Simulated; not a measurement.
# Si2Se2Zr2N3Ca3B, r2SCAN: a self-consistent calculation at fixed positions

Program: an electronic-structure code (development build), plane waves with its own PAW datasets. The cell is a stack of two films. It was generated, and needn't be a real material.

## Input

Lengths are in Å, energies in eV and positions fractional. Keys for the starting density, mixing and convergence are left out.

```yaml
crystal:
  lattice:
    - [8.16967, 0.094891, 0.070355]
    - [-0.041071, -3.643212, 0.003343]
    - [0.067476, -0.007407, 8.03477]
  atoms:
    - { symbol: Si, position: [0.625815, 0.515561, 0.115671] }
    - { symbol: Si, position: [0.621924, 0.01546, 0.353837] }
    - { symbol: Se, position: [0.250385, 0.508254, 0.347306] }
    - { symbol: Se, position: [0.002243, 0.010584, 0.116639] }
    - { symbol: Zr, position: [0.877731, 0.517179, 0.358622] }
    - { symbol: Zr, position: [0.381972, 0.020966, 0.115359] }
    - { symbol: "N", position: [0.900698, 0.550923, 0.8282] }
    - { symbol: "N", position: [0.234357, 0.5418, 0.833855] }
    - { symbol: Ca, position: [0.841316, 0.031903, 0.615061] }
    - { symbol: Ca, position: [0.287034, 0.028293, 0.619055] }
    - { symbol: "N", position: [0.56482, 0.034577, 0.610144] }
    - { symbol: Ca, position: [0.562688, 0.546383, 0.831444] }
    - { symbol: B, position: [0.064043, 0.552179, 0.829424] }
kpoints:
  mp_grid: { grid: [3, 5, 3], shift: [0.5, 0.0, 0.5] }
magnetization:
  spin_polarized: false
scf:
  occupations: { method: fermi_dirac }
  lower_state_search: "off"
hamiltonian:
  pseudopotentials: { kind: paw }
  xc: r2scan
basis:
  ecutwfc: 500
```

## Result

- Free energy: -27405.4495 eV per cell, -2108.1115 eV per atom (its zero depends on the PAW datasets)
- Energy extrapolated to zero smearing: -27405.3646 eV per cell
- Valence electrons: 112
- k-points at the start of the run: 23
- Spin: not polarised

Electrons near each atom are the smooth valence density's integral over a sphere (radii in Å: Si 1.40, Se 1.40, Zr 1.40, N 1.02, Ca 1.40, B 1.15). The spheres may overlap, only waves up to 11 Å⁻¹ are summed, and the values aren't ionic charges.

| Atom | Electrons |
|---|---|
| Si 1 | 3.45 |
| Si 2 | 3.40 |
| Se 3 | 15.12 |
| Se 4 | 14.91 |
| Zr 5 | 10.09 |
| Zr 6 | 9.94 |
| N 7 | 5.00 |
| N 8 | 4.98 |
| Ca 9 | 8.81 |
| Ca 10 | 8.59 |
| N 11 | 4.75 |
| Ca 12 | 8.67 |
| B 13 | 4.20 |

Long-wave Fourier components of the smooth valence density, as its integral over the cell times exp(-iG·r), in electrons:

| h k l | d, Å | Re | Im |
|---|---|---|---|
| 1 0 0 | 8.167 | 6.90 | -9.11 |
| 0 0 1 | 8.034 | -2.33 | -9.09 |
| 1 0 1 | 5.777 | -7.09 | -10.6 |
| 1 0 -1 | 5.679 | 10.2 | 8.07 |
| 2 0 0 | 4.084 | -1.83 | 14.7 |
| 0 0 2 | 4.017 | -11.0 | -4.25 |
| 2 0 1 | 3.666 | 28.2 | -5.84 |
| 0 1 0 | 3.643 | 1.17 | 1.03 |
| 1 0 2 | 3.629 | 1.90 | 1.87 |
| 2 0 -1 | 3.615 | 16.1 | -5.48 |
| 1 0 -2 | 3.580 | -2.78 | 3.44 |
| 1 -1 0 | 3.355 | 1.88 | 2.53 |
| 0 1 1 | 3.320 | 1.66 | 2.71 |
| 0 1 -1 | 3.315 | 5.37 | 2.55 |

This state isn't known to be the ground state.
